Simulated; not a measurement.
# IrLiGa2, r2SCAN: a self-consistent calculation at fixed positions

Program: an electronic-structure code (development build), plane waves with its own PAW datasets. The cell is strained, with displaced atoms. It was generated, and needn't be a real material.

## Input

Lengths are in Å, energies in eV and positions fractional. Keys for the starting density, mixing and convergence are left out.

```yaml
crystal:
  lattice:
    - [-0.049663, 2.993434, 2.978375]
    - [3.046007, -0.042975, 2.971687]
    - [3.004632, 2.94537, -0.001599]
  atoms:
    - { symbol: Ir, position: [0.974112, 0.000449, 0.003595] }
    - { symbol: Li, position: [0.464302, 0.439177, 0.585783] }
    - { symbol: Ga, position: [0.231177, 0.245801, 0.34378] }
    - { symbol: Ga, position: [0.753029, 0.730957, 0.768073] }
kpoints:
  mp_grid: { grid: [5, 5, 5], shift: [0.0, 0.5, 0.5] }
magnetization:
  spin_polarized: false
scf:
  occupations: { method: fermi_dirac }
  lower_state_search: "off"
hamiltonian:
  pseudopotentials: { kind: paw }
  xc: r2scan
basis:
  ecutwfc: 500
```

## Result

- Free energy: -19735.9305 eV per cell, -4933.9826 eV per atom (its zero depends on the PAW datasets)
- Energy extrapolated to zero smearing: -19735.9104 eV per cell
- Valence electrons: 46
- k-points at the start of the run: 63
- Spin: not polarised

Electrons near each atom are the smooth valence density's integral over a sphere (radii in Å: Ir 1.40, Li 1.40, Ga 1.40). The spheres may overlap, only waves up to 11 Å⁻¹ are summed, and the values aren't ionic charges.

| Atom | Electrons |
|---|---|
| Ir 1 | 16.32 |
| Li 2 | 3.23 |
| Ga 3 | 12.49 |
| Ga 4 | 12.36 |

Long-wave Fourier components of the smooth valence density, as its integral over the cell times exp(-iG·r), in electrons:

| h k l | d, Å | Re | Im |
|---|---|---|---|
| 1 0 0 | 3.510 | 10.7 | 1.47 |
| 0 1 0 | 3.499 | 8.68 | -0.90 |
| 0 0 1 | 3.436 | 5.28 | 2.44 |
| 1 1 1 | 3.434 | 13.2 | 0.49 |
| 0 1 1 | 3.049 | -4.86 | 4.32 |
| 1 0 1 | 2.990 | -5.40 | 6.18 |
| 1 1 0 | 2.976 | -6.60 | 0.45 |
| 1 -1 0 | 2.168 | 22.5 | 0.48 |
| 1 0 -1 | 2.133 | 20.0 | 7.61 |
| 1 2 1 | 2.127 | 21.4 | -0.70 |
| 2 1 1 | 2.111 | 21.4 | -0.31 |
| 0 1 -1 | 2.107 | 19.9 | 7.15 |
| 1 1 2 | 2.103 | 18.2 | -7.07 |
| 1 -1 -1 | 1.848 | -0.84 | -1.13 |

This state isn't known to be the ground state.
